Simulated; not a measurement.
# Tb4C4, PBE: a self-consistent calculation at fixed positions

Program: an electronic-structure code (development build), plane waves with its own PAW datasets. The cell is a known structure type with other elements put in, then strained and with its atoms displaced. It was generated, and needn't be a real material.

## Input

Lengths are in Å, energies in eV and positions fractional. Keys for the starting density, mixing and convergence are left out.

```yaml
crystal:
  lattice:
    - [3.607811, -0.068319, -0.049745]
    - [-1.863072, 3.235166, 0.034063]
    - [-0.166384, 0.035496, 12.043313]
  atoms:
    - { symbol: Tb, position: [0.265239, 0.53668, 0.132548] }
    - { symbol: Tb, position: [0.692784, 0.398474, 0.637885] }
    - { symbol: Tb, position: [0.31899, 0.626662, 0.395844] }
    - { symbol: Tb, position: [0.690911, 0.333597, 0.887247] }
    - { symbol: C, position: [0.03123, 0.989539, 0.990856] }
    - { symbol: C, position: [0.911227, 0.011605, 0.52381] }
    - { symbol: C, position: [0.741195, 0.316622, 0.236052] }
    - { symbol: C, position: [0.359227, 0.647578, 0.754146] }
kpoints:
  mp_grid: { grid: [6, 6, 2], shift: [0.5, 0.0, 0.0] }
magnetization:
  spin_polarized: false
scf:
  occupations: { method: fermi_dirac }
  lower_state_search: "off"
hamiltonian:
  pseudopotentials: { kind: paw }
  xc: pbe
basis:
  ecutwfc: 420
```

## Result

- Free energy: -40755.9350 eV per cell, -5094.4919 eV per atom (its zero depends on the PAW datasets)
- Energy extrapolated to zero smearing: -40754.5764 eV per cell
- Valence electrons: 92
- k-points at the start of the run: 36
- Spin: not polarised

Electrons near each atom are the smooth valence density's integral over a sphere (radii in Å: Tb 1.40, C 1.06). The spheres may overlap, only waves up to 11 Å⁻¹ are summed, and the values aren't ionic charges.

| Atom | Electrons |
|---|---|
| Tb 1 | 17.11 |
| Tb 2 | 17.03 |
| Tb 3 | 16.90 |
| Tb 4 | 16.98 |
| C 5 | 3.54 |
| C 6 | 3.57 |
| C 7 | 3.58 |
| C 8 | 3.49 |

Long-wave Fourier components of the smooth valence density, as its integral over the cell times exp(-iG·r), in electrons:

| h k l | d, Å | Re | Im |
|---|---|---|---|
| 0 0 1 | 12.040 | 0.33 | 2.00 |
| 0 0 2 | 6.020 | 2.46 | -1.62 |
| 0 0 3 | 4.013 | -2.07 | -0.34 |
| 0 1 0 | 3.199 | -33.8 | -6.65 |
| 1 -1 0 | 3.192 | -15.2 | 4.50 |
| 1 -1 -1 | 3.106 | -27.6 | -1.35 |
| 0 1 1 | 3.096 | 15.4 | -5.45 |
| 1 0 0 | 3.092 | -11.7 | 1.02 |
| 0 1 -1 | 3.088 | -14.6 | -10.5 |
| 1 -1 1 | 3.065 | 25.3 | -4.16 |
| 1 0 -1 | 3.010 | 29.1 | 3.22 |
| 0 0 4 | 3.010 | -34.6 | 15.1 |
| 1 0 1 | 2.980 | -23.2 | -2.91 |
| 1 -1 -2 | 2.852 | 5.83 | 7.77 |

This state isn't known to be the ground state.
